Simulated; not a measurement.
# AgBr, PBEsol: a self-consistent calculation at fixed positions

Program: an electronic-structure code (development build), plane waves with its own PAW datasets. The cell is a known structure type with other elements put in, then strained and with its atoms displaced. It was generated, and needn't be a real material.

## Input

Lengths are in Å, energies in eV and positions fractional. Keys for the starting density, mixing and convergence are left out.

```yaml
crystal:
  lattice:
    - [-0.003231, 2.949032, 2.90601]
    - [2.959361, -0.029517, 2.932297]
    - [2.913283, 2.92924, 0.016561]
  atoms:
    - { symbol: Ag, position: [0.513908, 0.470399, 0.522565] }
    - { symbol: Br, position: [0.020215, 0.967795, 0.99564] }
kpoints:
  mp_grid: { grid: [5, 5, 5], shift: [0.5, 0.0, 0.0] }
magnetization:
  spin_polarized: false
scf:
  occupations: { method: fermi_dirac }
  lower_state_search: "off"
hamiltonian:
  pseudopotentials: { kind: paw }
  xc: pbesol
basis:
  ecutwfc: 420
```

## Result

- Free energy: -10259.1813 eV per cell, -5129.5906 eV per atom (its zero depends on the PAW datasets)
- Energy extrapolated to zero smearing: -10259.1811 eV per cell
- Valence electrons: 26
- k-points at the start of the run: 63
- Spin: not polarised

Electrons near each atom are the smooth valence density's integral over a sphere (radii in Å: Ag 1.40, Br 1.40). The spheres may overlap, only waves up to 11 Å⁻¹ are summed, and the values aren't ionic charges.

| Atom | Electrons |
|---|---|
| Ag 1 | 17.83 |
| Br 2 | 6.02 |

Long-wave Fourier components of the smooth valence density, as its integral over the cell times exp(-iG·r), in electrons:

| h k l | d, Å | Re | Im |
|---|---|---|---|
| 0 1 0 | 3.427 | -10.1 | -1.84 |
| 1 0 0 | 3.386 | -10.2 | 0.75 |
| 1 1 1 | 3.382 | -10.2 | 0.95 |
| 0 0 1 | 3.356 | -10.0 | 2.02 |
| 1 0 1 | 2.954 | 14.9 | -3.12 |
| 0 1 1 | 2.937 | 15.1 | 1.16 |
| 1 1 0 | 2.911 | 15.0 | 1.42 |
| 1 -1 0 | 2.100 | 9.59 | -2.74 |
| 1 2 1 | 2.083 | 9.71 | 1.55 |
| 0 1 -1 | 2.076 | 9.31 | 3.02 |
| 2 1 1 | 2.070 | 9.67 | -1.17 |
| 1 1 2 | 2.066 | 9.55 | -1.51 |
| 1 0 -1 | 2.053 | 9.59 | 0.34 |
| 1 -1 1 | 1.790 | -6.25 | 2.79 |

This state isn't known to be the ground state.
